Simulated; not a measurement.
# La3Ni2N3B2, BLYP: a self-consistent calculation at fixed positions

Program: an electronic-structure code (development build), plane waves with its own PAW datasets. The cell is strained, with displaced atoms. It was generated, and needn't be a real material.

## Input

Lengths are in Å, energies in eV and positions fractional. Keys for the starting density, mixing and convergence are left out.

```yaml
crystal:
  lattice:
    - [-0.065885, 3.741414, -0.006112]
    - [3.907985, -0.065885, -0.046265]
    - [2.048591, 1.854613, -10.184452]
  atoms:
    - { symbol: La, position: [0.417862, 0.336741, 0.250142] }
    - { symbol: La, position: [0.638273, 0.647352, 0.728617] }
    - { symbol: Ni, position: [0.248913, 0.739317, 0.500858] }
    - { symbol: Ni, position: [0.723232, 0.247677, 0.485559] }
    - { symbol: "N", position: [0.160553, 0.151544, 0.756911] }
    - { symbol: "N", position: [0.865989, 0.840286, 0.258914] }
    - { symbol: La, position: [0.005433, 0.067512, 0.004541] }
    - { symbol: "N", position: [0.527089, 0.498772, 0.98985] }
    - { symbol: B, position: [0.206033, 0.158151, 0.628099] }
    - { symbol: B, position: [0.81801, 0.826666, 0.385531] }
kpoints:
  mp_grid: { grid: [5, 5, 2], shift: [0.5, 0.5, 0.0] }
magnetization:
  spin_polarized: false
scf:
  occupations: { method: fermi_dirac }
  lower_state_search: "off"
hamiltonian:
  pseudopotentials: { kind: paw }
  xc: blyp
basis:
  ecutwfc: 420
```

## Result

- Free energy: -31981.3872 eV per cell, -3198.1387 eV per atom (its zero depends on the PAW datasets)
- Energy extrapolated to zero smearing: -31981.3118 eV per cell
- Valence electrons: 90
- k-points at the start of the run: 26
- Spin: not polarised

Electrons near each atom are the smooth valence density's integral over a sphere (radii in Å: La 1.40, Ni 1.38, N 1.02, B 1.15). The spheres may overlap, only waves up to 11 Å⁻¹ are summed, and the values aren't ionic charges.

| Atom | Electrons |
|---|---|
| La 1 | 8.34 |
| La 2 | 8.32 |
| Ni 3 | 17.80 |
| Ni 4 | 17.81 |
| N 5 | 5.16 |
| N 6 | 5.20 |
| La 7 | 8.31 |
| N 8 | 4.74 |
| B 9 | 3.67 |
| B 10 | 3.88 |

Long-wave Fourier components of the smooth valence density, as its integral over the cell times exp(-iG·r), in electrons:

| h k l | d, Å | Re | Im |
|---|---|---|---|
| 0 0 1 | 10.156 | -25.6 | -1.37 |
| 0 0 2 | 5.078 | 21.0 | 1.82 |
| 0 1 1 | 3.853 | -1.14 | -4.11 |
| 0 1 0 | 3.818 | 0.30 | -2.53 |
| 1 0 1 | 3.680 | 6.58 | 0.27 |
| 1 0 0 | 3.675 | -3.21 | 1.27 |
| 0 1 2 | 3.419 | 2.03 | -0.93 |
| 0 0 3 | 3.385 | -15.5 | -3.16 |
| 0 1 -1 | 3.348 | 1.70 | -2.52 |
| 1 0 2 | 3.279 | -3.45 | -0.18 |
| 1 0 -1 | 3.268 | -0.64 | -0.34 |
| 0 1 3 | 2.850 | -1.26 | -1.25 |
| 0 1 -2 | 2.782 | -1.60 | -1.19 |
| 1 0 3 | 2.757 | 6.29 | 1.57 |

This state isn't known to be the ground state.
